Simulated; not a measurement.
# NaBa2BeO6, a composed functional: a self-consistent calculation at fixed positions

Program: an electronic-structure code (development build), plane waves with its own PAW datasets. The cell is a known structure type with other elements put in, at an estimated volume. It was generated, and needn't be a real material.

## Input

Lengths are in Å, energies in eV and positions fractional. Keys for the starting density, mixing and convergence are left out.

```yaml
crystal:
  lattice:
    - [0.0, 4.096044, 4.096044]
    - [4.096044, 0.0, 4.096044]
    - [4.096044, 4.096044, 0.0]
  atoms:
    - { symbol: Na, position: [0.5, 0.5, 0.5] }
    - { symbol: Ba, position: [0.25, 0.25, 0.25] }
    - { symbol: Ba, position: [0.75, 0.75, 0.75] }
    - { symbol: Be, position: [0.0, 0.0, 0.0] }
    - { symbol: O, position: [0.776, 0.224, 0.224] }
    - { symbol: O, position: [0.224, 0.776, 0.224] }
    - { symbol: O, position: [0.224, 0.776, 0.776] }
    - { symbol: O, position: [0.776, 0.224, 0.776] }
    - { symbol: O, position: [0.224, 0.224, 0.776] }
    - { symbol: O, position: [0.776, 0.776, 0.224] }
kpoints:
  mp_grid: { grid: [2, 2, 2], shift: [0, 0, 0] }
magnetization:
  spin_polarized: false
scf:
  occupations: { method: fermi_dirac }
hamiltonian:
  pseudopotentials: { kind: paw }
  xc:
    exchange: pbe
    correlation: pbe
    exx: { coeff: 0.254, omega: 0.169 }
basis:
  ecutwfc: 420
```

## Result

The hybrid ran on the mesh above. Its free energy and density were then corrected to a 4×4×4 mesh, by adding the change that a PBE run showed between the two meshes.

- Free energy: -16885.6353 eV per cell, -1688.5635 eV per atom (its zero depends on the PAW datasets)
- Valence electrons: 67
- k-points at the start of the run: 3
- Spin: not polarised

Electrons near each atom are the smooth valence density's integral over a sphere (radii in Å: Na 1.40, Ba 1.40, Be 1.31, O 0.95). The spheres may overlap, only waves up to 11 Å⁻¹ are summed, and the values aren't ionic charges.

| Atom | Electrons |
|---|---|
| Na 1 | 8.72 |
| Ba 2 | 7.35 |
| Ba 3 | 7.35 |
| Be 4 | 3.22 |
| O 5 | 5.46 |
| O 6 | 5.46 |
| O 7 | 5.46 |
| O 8 | 5.46 |
| O 9 | 5.46 |
| O 10 | 5.46 |

Long-wave Fourier components of the smooth valence density, as its integral over the cell times exp(-iG·r), in electrons:

| h k l | d, Å | Re | Im |
|---|---|---|---|
| 0 0 1 | 4.730 | -1.39 | 0.00 |
| 0 1 0 | 4.730 | -1.39 | 0.00 |
| 1 0 0 | 4.730 | -1.39 | 0.00 |
| 1 1 1 | 4.730 | -1.39 | 0.00 |
| 0 1 1 | 4.096 | 8.64 | 0.00 |
| 1 0 1 | 4.096 | 8.64 | 0.00 |
| 1 1 0 | 4.096 | 8.64 | 0.00 |
| 0 1 -1 | 2.896 | 5.75 | 0.00 |
| 1 0 -1 | 2.896 | 5.75 | 0.00 |
| 1 1 2 | 2.896 | 5.75 | 0.00 |
| 1 2 1 | 2.896 | 5.75 | 0.00 |
| 1 -1 0 | 2.896 | 5.75 | 0.00 |
| 2 1 1 | 2.896 | 5.75 | 0.00 |
| 0 1 2 | 2.470 | -6.96 | 0.00 |

This state isn't known to be the ground state.
